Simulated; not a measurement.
# Ba2Re2Li2, PBE: a self-consistent calculation at fixed positions

Program: an electronic-structure code (development build), plane waves with its own PAW datasets. The cell is a known structure type with other elements put in, then strained and with its atoms displaced. It was generated, and needn't be a real material.

## Input

Lengths are in Å, energies in eV and positions fractional. Keys for the starting density, mixing and convergence are left out.

```yaml
crystal:
  lattice:
    - [4.731025, 0.056267, -0.028607]
    - [-2.316784, 4.016399, -0.014851]
    - [-0.052645, -0.061953, 8.341783]
  atoms:
    - { symbol: Ba, position: [0.999191, 0.984855, 0.98525] }
    - { symbol: Ba, position: [0.987589, 0.985279, 0.492808] }
    - { symbol: Re, position: [0.675385, 0.321446, 0.252772] }
    - { symbol: Re, position: [0.314546, 0.665985, 0.756998] }
    - { symbol: Li, position: [0.331231, 0.665508, 0.256282] }
    - { symbol: Li, position: [0.668713, 0.332076, 0.748921] }
kpoints:
  mp_grid: { grid: [4, 5, 2], shift: [0.0, 0.0, 0.5] }
magnetization:
  spin_polarized: false
scf:
  occupations: { method: fermi_dirac, width: 0.0766 }
  lower_state_search: "off"
hamiltonian:
  pseudopotentials: { kind: paw }
  xc: pbe
basis:
  ecutwfc: 420
```

## Result

- Free energy: -34036.0352 eV per cell, -5672.6725 eV per atom (its zero depends on the PAW datasets)
- Energy extrapolated to zero smearing: -34035.8758 eV per cell
- Valence electrons: 56
- k-points at the start of the run: 20
- Spin: not polarised

Electrons near each atom are the smooth valence density's integral over a sphere (radii in Å: Ba 1.40, Re 1.40, Li 1.40). The spheres may overlap, only waves up to 11 Å⁻¹ are summed, and the values aren't ionic charges.

| Atom | Electrons |
|---|---|
| Ba 1 | 7.43 |
| Ba 2 | 7.42 |
| Re 3 | 13.32 |
| Re 4 | 13.35 |
| Li 5 | 2.83 |
| Li 6 | 2.84 |

Long-wave Fourier components of the smooth valence density, as its integral over the cell times exp(-iG·r), in electrons:

| h k l | d, Å | Re | Im |
|---|---|---|---|
| 0 0 1 | 8.341 | 0.21 | 0.40 |
| 0 0 2 | 4.170 | -15.3 | 2.98 |
| 1 0 0 | 4.126 | -0.44 | 0.15 |
| 0 1 0 | 4.043 | -1.60 | 0.59 |
| 1 -1 0 | 4.041 | -4.48 | -0.43 |
| 1 0 -1 | 3.725 | -14.6 | -1.66 |
| 1 0 1 | 3.672 | 14.3 | -0.06 |
| 0 1 -1 | 3.659 | 13.8 | 0.94 |
| 1 -1 -1 | 3.641 | 12.0 | -0.21 |
| 1 -1 1 | 3.632 | -12.2 | 0.40 |
| 0 1 1 | 3.618 | -13.8 | 0.04 |
| 1 0 -2 | 2.960 | 14.7 | 0.02 |
| 0 1 -2 | 2.924 | 16.3 | 0.58 |
| 1 0 2 | 2.907 | 15.3 | 0.87 |

This state isn't known to be the ground state.
